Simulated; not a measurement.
# Sb4Yb2Mg4, PBE: a self-consistent calculation at fixed positions

Program: an electronic-structure code (development build), plane waves with its own PAW datasets. The cell matches entry 7222677 of the Crystallography Open Database, at 1.041 times its volume per atom.

## Input

Lengths are in Å, energies in eV and positions fractional. Keys for the starting density, mixing and convergence are left out.

```yaml
crystal:
  lattice:
    - [4.71215662, 0.0, 0.0]
    - [-2.35607831, 4.08084923, 0.0]
    - [0.0, 0.0, 15.28157458]
  atoms:
    - { symbol: Sb, position: [0.6667, 0.3333, 0.122645] }
    - { symbol: Sb, position: [0.6667, 0.3333, 0.622645] }
    - { symbol: Sb, position: [0.3333, 0.6667, 0.377355] }
    - { symbol: Sb, position: [0.3333, 0.6667, 0.877355] }
    - { symbol: Yb, position: [0.0, 0.0, 0.0] }
    - { symbol: Yb, position: [0.0, 0.0, 0.5] }
    - { symbol: Mg, position: [0.6667, 0.3333, 0.31585] }
    - { symbol: Mg, position: [0.6667, 0.3333, 0.81585] }
    - { symbol: Mg, position: [0.3333, 0.6667, 0.18415] }
    - { symbol: Mg, position: [0.3333, 0.6667, 0.68415] }
kpoints:
  mp_grid: { grid: [5, 5, 2], shift: [0.0, 0.0, 0.5] }
magnetization:
  spin_polarized: true
scf:
  occupations: { method: fermi_dirac, width: 0.0188 }
hamiltonian:
  pseudopotentials: { kind: paw }
  xc: pbe
basis:
  ecutwfc: 420
```

## Result

- Free energy: -61229.8815 eV per cell, -6122.9882 eV per atom (its zero depends on the PAW datasets)
- Energy extrapolated to zero smearing: -61229.8806 eV per cell
- Valence electrons: 148
- k-points at the start of the run: 15
- Spin: collinear, with every site's spin moment under 0.01 μB

Electrons near each atom are the smooth valence density's integral over a sphere (radii in Å: Sb 1.40, Yb 1.40, Mg 1.40). The spheres may overlap, only waves up to 11 Å⁻¹ are summed, and the values aren't ionic charges.

| Atom | Electrons |
|---|---|
| Sb 1 | 13.25 |
| Sb 2 | 13.25 |
| Sb 3 | 13.25 |
| Sb 4 | 13.25 |
| Yb 5 | 21.98 |
| Yb 6 | 21.98 |
| Mg 7 | 8.86 |
| Mg 8 | 8.86 |
| Mg 9 | 8.86 |
| Mg 10 | 8.86 |

Long-wave Fourier components of the smooth valence density, as its integral over the cell times exp(-iG·r), in electrons:

| h k l | d, Å | Re | Im |
|---|---|---|---|
| 0 0 2 | 7.641 | 21.1 | 0.00 |
| 1 -1 0 | 4.081 | -0.04 | 0.00 |
| 0 0 4 | 3.820 | -8.07 | 0.00 |
| 0 1 2 | 3.600 | 29.7 | 0.00 |
| 0 1 -2 | 3.600 | 62.0 | 0.00 |
| 1 0 2 | 3.600 | 62.0 | 0.00 |
| 1 0 -2 | 3.600 | 29.7 | 0.00 |
| 1 -1 2 | 3.600 | 29.7 | 0.00 |
| 1 -1 -2 | 3.600 | 62.0 | 0.00 |
| 0 1 4 | 2.789 | 24.1 | 0.00 |
| 0 1 -4 | 2.789 | 74.6 | 0.00 |
| 1 0 4 | 2.789 | 74.6 | 0.00 |
| 1 0 -4 | 2.789 | 24.1 | 0.00 |
| 1 -1 4 | 2.789 | 24.1 | 0.00 |

This state isn't known to be the ground state.
